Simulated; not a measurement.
# Cs4F8O2Te2, PBEsol: a self-consistent calculation at fixed positions

Program: an electronic-structure code (development build), plane waves with its own PAW datasets. The cell matches entry 1536079 of the Crystallography Open Database, at 1.000 times its volume per atom.

## Input

Lengths are in Å, energies in eV and positions fractional. Keys for the starting density, mixing and convergence are left out.

```yaml
crystal:
  lattice:
    - [3.34800884, 7.32131272, 0.0]
    - [3.34800884, -7.32131272, 0.0]
    - [0.0, 0.0, -7.17199003]
  atoms:
    - { symbol: Cs, position: [0.56461, 0.43539, 0.75] }
    - { symbol: Cs, position: [0.43539, 0.56461, 0.25] }
    - { symbol: F, position: [0.114, 0.3306, 0.9481] }
    - { symbol: F, position: [0.886, 0.6694, 0.4481] }
    - { symbol: F, position: [0.3306, 0.114, 0.0519] }
    - { symbol: F, position: [0.6694, 0.886, 0.5519] }
    - { symbol: F, position: [0.886, 0.6694, 0.0519] }
    - { symbol: F, position: [0.114, 0.3306, 0.5519] }
    - { symbol: F, position: [0.6694, 0.886, 0.9481] }
    - { symbol: F, position: [0.3306, 0.114, 0.4481] }
    - { symbol: Cs, position: [0.24244, 0.75756, 0.75] }
    - { symbol: Cs, position: [0.75756, 0.24244, 0.25] }
    - { symbol: O, position: [0.7729, 0.2271, 0.75] }
    - { symbol: O, position: [0.2271, 0.7729, 0.25] }
    - { symbol: Te, position: [0.89406, 0.10594, 0.75] }
    - { symbol: Te, position: [0.10594, 0.89406, 0.25] }
kpoints:
  mp_grid: { grid: [3, 3, 3], shift: [0.5, 0.5, 0.0] }
magnetization:
  spin_polarized: false
scf:
  occupations: { method: fermi_dirac }
  lower_state_search: "off"
hamiltonian:
  pseudopotentials: { kind: paw }
  xc: pbesol
basis:
  ecutwfc: 420
```

## Result

- Free energy: -43680.9149 eV per cell, -2730.0572 eV per atom (its zero depends on the PAW datasets)
- Energy extrapolated to zero smearing: -43680.9149 eV per cell
- Valence electrons: 136
- k-points at the start of the run: 8
- Spin: not polarised

Electrons near each atom are the smooth valence density's integral over a sphere (radii in Å: Cs 1.40, F 0.96, O 0.95, Te 1.40). The spheres may overlap, only waves up to 11 Å⁻¹ are summed, and the values aren't ionic charges.

| Atom | Electrons |
|---|---|
| Cs 1 | 6.69 |
| Cs 2 | 6.69 |
| F 3 | 6.69 |
| F 4 | 6.69 |
| F 5 | 6.69 |
| F 6 | 6.69 |
| F 7 | 6.69 |
| F 8 | 6.69 |
| F 9 | 6.69 |
| F 10 | 6.69 |
| Cs 11 | 6.69 |
| Cs 12 | 6.69 |
| O 13 | 5.73 |
| O 14 | 5.73 |
| Te 15 | 14.71 |
| Te 16 | 14.71 |

Long-wave Fourier components of the smooth valence density, as its integral over the cell times exp(-iG·r), in electrons:

| h k l | d, Å | Re | Im |
|---|---|---|---|
| 1 -1 0 | 7.321 | 2.33 | 0.00 |
| 0 1 0 | 6.090 | 18.4 | 0.00 |
| 1 0 0 | 6.090 | 18.4 | 0.00 |
| 1 -1 1 | 5.123 | -34.3 | 0.00 |
| 1 -1 -1 | 5.123 | 34.3 | 0.00 |
| 0 1 1 | 4.642 | 21.0 | 0.00 |
| 0 1 -1 | 4.642 | -21.0 | 0.00 |
| 1 0 1 | 4.642 | -21.0 | 0.00 |
| 1 0 -1 | 4.642 | 21.0 | 0.00 |
| 1 -2 0 | 3.944 | -21.7 | 0.00 |
| 2 -1 0 | 3.944 | -21.7 | 0.00 |
| 2 -2 0 | 3.661 | -45.9 | 0.00 |
| 0 0 2 | 3.586 | -9.33 | 0.00 |
| 1 -2 1 | 3.456 | -26.9 | 0.00 |

This state isn't known to be the ground state.
